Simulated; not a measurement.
# Nb3Mn3Sn3, PBEsol: a self-consistent calculation at fixed positions

Program: an electronic-structure code (development build), plane waves with its own PAW datasets. The cell is a known structure type with other elements put in, at an estimated volume. It was generated, and needn't be a real material.

## Input

Lengths are in Å, energies in eV and positions fractional. Keys for the starting density, mixing and convergence are left out.

```yaml
crystal:
  lattice:
    - [6.866593, 0.0, 0.0]
    - [-3.433296, 5.946648, 0.0]
    - [0.0, 0.0, 3.812324]
  atoms:
    - { symbol: Nb, position: [0.582, 0.0, 0.5] }
    - { symbol: Nb, position: [0.418, 0.418, 0.5] }
    - { symbol: Nb, position: [0.0, 0.582, 0.5] }
    - { symbol: Mn, position: [0.252, 0.0, 0.0] }
    - { symbol: Mn, position: [0.748, 0.748, 0.0] }
    - { symbol: Mn, position: [0.0, 0.252, 0.0] }
    - { symbol: Sn, position: [0.3333, 0.6667, 0.0] }
    - { symbol: Sn, position: [0.6667, 0.3333, 0.0] }
    - { symbol: Sn, position: [0.0, 0.0, 0.5] }
kpoints:
  mp_grid: { grid: [3, 3, 5], shift: [0.0, 0.0, 0.0] }
magnetization:
  spin_polarized: false
scf:
  occupations: { method: fermi_dirac, width: 0.0902 }
  lower_state_search: "off"
hamiltonian:
  pseudopotentials: { kind: paw }
  xc: pbesol
basis:
  ecutwfc: 420
```

## Result

- Free energy: -42940.1883 eV per cell, -4771.1320 eV per atom (its zero depends on the PAW datasets)
- Energy extrapolated to zero smearing: -42940.0428 eV per cell
- Valence electrons: 126
- k-points at the start of the run: 12
- Spin: not polarised

Electrons near each atom are the smooth valence density's integral over a sphere (radii in Å: Nb 1.40, Mn 1.40, Sn 1.40). The spheres may overlap, only waves up to 11 Å⁻¹ are summed, and the values aren't ionic charges.

| Atom | Electrons |
|---|---|
| Nb 1 | 11.23 |
| Nb 2 | 11.23 |
| Nb 3 | 11.23 |
| Mn 4 | 14.61 |
| Mn 5 | 14.61 |
| Mn 6 | 14.61 |
| Sn 7 | 12.77 |
| Sn 8 | 12.77 |
| Sn 9 | 12.77 |

Long-wave Fourier components of the smooth valence density, as its integral over the cell times exp(-iG·r), in electrons:

| h k l | d, Å | Re | Im |
|---|---|---|---|
| 1 0 0 | 5.947 | 5.22 | 0.00 |
| 0 1 0 | 5.947 | 5.22 | 0.00 |
| 1 -1 0 | 5.947 | 5.21 | 0.00 |
| 0 0 1 | 3.812 | 19.9 | 0.00 |
| 1 1 0 | 3.433 | 6.23 | -8.59 |
| 2 -1 0 | 3.433 | 6.23 | 8.59 |
| 1 -2 0 | 3.433 | 6.23 | -8.59 |
| 1 0 1 | 3.209 | -1.33 | 0.00 |
| 1 0 -1 | 3.209 | -1.33 | 0.00 |
| 0 1 1 | 3.209 | -1.33 | 0.00 |
| 0 1 -1 | 3.209 | -1.33 | 0.00 |
| 1 -1 1 | 3.209 | -1.34 | 0.00 |
| 1 -1 -1 | 3.209 | -1.34 | 0.00 |
| 2 0 0 | 2.973 | 3.13 | 0.00 |

This state isn't known to be the ground state.
